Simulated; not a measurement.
# Cd2Sn2Ca, BLYP: a self-consistent calculation at fixed positions

Program: an electronic-structure code (development build), plane waves with its own PAW datasets. The cell is a known structure type with other elements put in, then strained and with its atoms displaced. It was generated, and needn't be a real material.

## Input

Lengths are in Å, energies in eV and positions fractional. Keys for the starting density, mixing and convergence are left out.

```yaml
crystal:
  lattice:
    - [2.367377, 4.088082, 0.037935]
    - [-2.248138, 4.019239, 0.032538]
    - [0.008818, 0.066488, 7.476576]
  atoms:
    - { symbol: Cd, position: [0.327954, 0.304596, 0.634591] }
    - { symbol: Cd, position: [0.703422, 0.638202, 0.344476] }
    - { symbol: Sn, position: [0.343053, 0.34586, 0.218398] }
    - { symbol: Sn, position: [0.659939, 0.70044, 0.753735] }
    - { symbol: Ca, position: [0.991749, 0.999951, 0.993163] }
kpoints:
  mp_grid: { grid: [5, 5, 3], shift: [0.0, 0.0, 0.0] }
magnetization:
  spin_polarized: false
scf:
  occupations: { method: fermi_dirac, width: 0.0249 }
  lower_state_search: "off"
hamiltonian:
  pseudopotentials: { kind: paw }
  xc: blyp
basis:
  ecutwfc: 420
```

## Result

- Free energy: -30444.4230 eV per cell, -6088.8846 eV per atom (its zero depends on the PAW datasets)
- Energy extrapolated to zero smearing: -30444.4193 eV per cell
- Valence electrons: 78
- k-points at the start of the run: 38
- Spin: not polarised

Electrons near each atom are the smooth valence density's integral over a sphere (radii in Å: Cd 1.40, Sn 1.40, Ca 1.40). The spheres may overlap, only waves up to 11 Å⁻¹ are summed, and the values aren't ionic charges.

| Atom | Electrons |
|---|---|
| Cd 1 | 18.82 |
| Cd 2 | 18.78 |
| Sn 3 | 12.38 |
| Sn 4 | 12.40 |
| Ca 5 | 8.47 |

Long-wave Fourier components of the smooth valence density, as its integral over the cell times exp(-iG·r), in electrons:

| h k l | d, Å | Re | Im |
|---|---|---|---|
| 0 0 1 | 7.476 | -11.1 | -0.88 |
| 1 0 0 | 4.062 | -16.2 | 1.66 |
| 1 1 0 | 4.052 | -22.7 | 0.41 |
| 0 1 0 | 3.960 | -17.3 | -1.50 |
| 0 0 2 | 3.738 | -19.6 | -3.72 |
| 1 1 1 | 3.589 | 13.8 | -1.49 |
| 1 0 1 | 3.585 | 18.4 | -1.65 |
| 1 0 -1 | 3.553 | 6.05 | 1.09 |
| 1 1 -1 | 3.536 | 19.5 | 4.60 |
| 0 1 1 | 3.509 | 17.3 | 8.40 |
| 0 1 -1 | 3.489 | 10.2 | -5.13 |
| 1 1 2 | 2.772 | 38.6 | 5.88 |
| 1 0 2 | 2.765 | -9.94 | 0.92 |
| 1 0 -2 | 2.736 | 40.0 | -7.85 |

This state isn't known to be the ground state.
